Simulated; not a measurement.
# Sc2Br6, a composed functional: a self-consistent calculation at fixed positions

Program: an electronic-structure code (development build), plane waves with its own PAW datasets. The cell is a known structure type with other elements put in, at an estimated volume. It was generated, and needn't be a real material.

## Input

Lengths are in Å, energies in eV and positions fractional. Keys for the starting density, mixing and convergence are left out.

```yaml
crystal:
  lattice:
    - [3.787454, 6.560062, 0.0]
    - [-3.787454, 6.560062, 0.0]
    - [0.0, 0.0, 4.298848]
  atoms:
    - { symbol: Sc, position: [0.3333, 0.3334, 0.25] }
    - { symbol: Sc, position: [0.6666, 0.6667, 0.75] }
    - { symbol: Br, position: [0.3882, 0.9136, 0.25] }
    - { symbol: Br, position: [0.0864, 0.3018, 0.75] }
    - { symbol: Br, position: [0.6982, 0.3882, 0.25] }
    - { symbol: Br, position: [0.6118, 0.0864, 0.75] }
    - { symbol: Br, position: [0.9136, 0.6982, 0.25] }
    - { symbol: Br, position: [0.3018, 0.6118, 0.75] }
kpoints:
  mp_grid: { grid: [3, 3, 4], shift: [0.0, 0.0, 0.0] }
magnetization:
  spin_polarized: false
scf:
  occupations: { method: fermi_dirac }
  lower_state_search: "off"
hamiltonian:
  pseudopotentials: { kind: paw }
  xc:
    exchange: { pbe: { weight: 1.0, kappa: 0.747, mu: 0.2297 } }
    correlation: pbe
basis:
  ecutwfc: 420
```

## Result

- Free energy: -21013.1279 eV per cell, -2626.6410 eV per atom (its zero depends on the PAW datasets)
- Energy extrapolated to zero smearing: -21013.1279 eV per cell
- Valence electrons: 64
- k-points at the start of the run: 15
- Spin: not polarised

Electrons near each atom are the smooth valence density's integral over a sphere (radii in Å: Sc 1.40, Br 1.40). The spheres may overlap, only waves up to 11 Å⁻¹ are summed, and the values aren't ionic charges.

| Atom | Electrons |
|---|---|
| Sc 1 | 9.19 |
| Sc 2 | 9.19 |
| Br 3 | 6.07 |
| Br 4 | 6.07 |
| Br 5 | 6.07 |
| Br 6 | 6.07 |
| Br 7 | 6.07 |
| Br 8 | 6.07 |

Long-wave Fourier components of the smooth valence density, as the integral over the cell of the density times exp(-iG·r), in electrons:

| h k l | d, Å | Re | Im |
|---|---|---|---|
| 0 1 0 | 6.560 | -11.9 | 0.00 |
| 1 0 0 | 6.560 | -11.9 | 0.00 |
| 1 1 0 | 6.560 | -11.9 | 0.00 |
| 1 -1 0 | 3.788 | 5.54 | 0.01 |
| 1 2 0 | 3.788 | 5.54 | 0.00 |
| 2 1 0 | 3.788 | 5.54 | 0.00 |
| 0 1 1 | 3.596 | -6.00 | 0.00 |
| 0 1 -1 | 3.596 | 6.00 | 0.00 |
| 1 0 1 | 3.596 | -6.00 | 0.00 |
| 1 0 -1 | 3.596 | 6.00 | 0.00 |
| 1 1 1 | 3.596 | 6.00 | 0.00 |
| 1 1 -1 | 3.596 | -6.00 | 0.00 |
| 0 2 0 | 3.280 | -7.57 | 0.00 |
| 2 0 0 | 3.280 | -7.57 | 0.00 |

This state isn't known to be the ground state.
